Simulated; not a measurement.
# N8Zn4Ge4Au, PBE: a self-consistent calculation at fixed positions

Program: an electronic-structure code (development build), plane waves with its own PAW datasets. The cell is a crystal's, with a point defect. It was generated, and needn't be a real material.

## Input

Lengths are in Å, energies in eV and positions fractional. Keys for the starting density, mixing and convergence are left out.

```yaml
crystal:
  lattice:
    - [5.80446, -0.170569, 0.020798]
    - [-0.201436, 6.567989, 0.11611]
    - [0.019806, 0.09363, 5.240904]
  atoms:
    - { symbol: "N", position: [0.064344, 0.118511, 0.355977] }
    - { symbol: "N", position: [0.924494, 0.873299, 0.859421] }
    - { symbol: "N", position: [0.439665, 0.611998, 0.86329] }
    - { symbol: "N", position: [0.573187, 0.384789, 0.362447] }
    - { symbol: Zn, position: [0.08317, 0.626821, 0.005421] }
    - { symbol: Zn, position: [0.919942, 0.379346, 0.499236] }
    - { symbol: Zn, position: [0.411719, 0.113347, 0.494944] }
    - { symbol: Zn, position: [0.589531, 0.87833, 0.990842] }
    - { symbol: Ge, position: [0.084675, 0.120698, 0.99648] }
    - { symbol: Ge, position: [0.913578, 0.864968, 0.499062] }
    - { symbol: Ge, position: [0.418477, 0.625927, 0.501066] }
    - { symbol: Ge, position: [0.592572, 0.374219, 0.006037] }
    - { symbol: "N", position: [0.099348, 0.633159, 0.372791] }
    - { symbol: "N", position: [0.911013, 0.35799, 0.889101] }
    - { symbol: "N", position: [0.404722, 0.12841, 0.891183] }
    - { symbol: "N", position: [0.590349, 0.858938, 0.373523] }
    - { symbol: Au, position: [0.204382, 0.340996, 0.238614] }
kpoints:
  mp_grid: { grid: [3, 3, 4], shift: [0.5, 0.0, 0.0] }
magnetization:
  spin_polarized: false
scf:
  occupations: { method: fermi_dirac }
  lower_state_search: "off"
hamiltonian:
  pseudopotentials: { kind: paw }
  xc: pbe
basis:
  ecutwfc: 420
```

## Result

- Free energy: -46665.6744 eV per cell, -2745.0397 eV per atom (its zero depends on the PAW datasets)
- Energy extrapolated to zero smearing: -46665.6386 eV per cell
- Valence electrons: 163
- k-points at the start of the run: 19
- Spin: not polarised

Electrons near each atom are the smooth valence density's integral over a sphere (radii in Å: N 1.02, Zn 1.40, Ge 1.40, Au 1.40). The spheres may overlap, only waves up to 11 Å⁻¹ are summed, and the values aren't ionic charges.

| Atom | Electrons |
|---|---|
| N 1 | 5.44 |
| N 2 | 4.93 |
| N 3 | 4.91 |
| N 4 | 4.98 |
| Zn 5 | 11.96 |
| Zn 6 | 12.13 |
| Zn 7 | 11.74 |
| Zn 8 | 11.73 |
| Ge 9 | 14.48 |
| Ge 10 | 13.54 |
| Ge 11 | 13.78 |
| Ge 12 | 13.75 |
| N 13 | 5.00 |
| N 14 | 4.92 |
| N 15 | 4.90 |
| N 16 | 4.93 |
| Au 17 | 19.56 |

Long-wave Fourier components of the smooth valence density, as its integral over the cell times exp(-iG·r), in electrons:

| h k l | d, Å | Re | Im |
|---|---|---|---|
| 0 1 0 | 6.556 | -9.04 | -12.5 |
| 1 0 0 | 5.796 | 5.13 | -14.8 |
| 0 0 1 | 5.238 | 1.89 | -17.0 |
| 1 -1 0 | 4.478 | 14.7 | 10.8 |
| 1 1 0 | 4.218 | -10.1 | 2.84 |
| 0 1 1 | 4.166 | -12.6 | 0.72 |
| 0 1 -1 | 4.023 | 12.9 | -16.4 |
| 1 0 1 | 3.904 | -13.2 | -4.26 |
| 1 0 -1 | 3.869 | 14.5 | 4.00 |
| 1 -1 -1 | 3.434 | -8.09 | 5.30 |
| 1 -1 1 | 3.375 | 9.42 | -9.68 |
| 1 1 1 | 3.334 | 4.30 | 9.93 |
| 0 2 0 | 3.278 | -5.00 | 11.4 |
| 1 1 -1 | 3.239 | -4.00 | -13.0 |

This state isn't known to be the ground state.
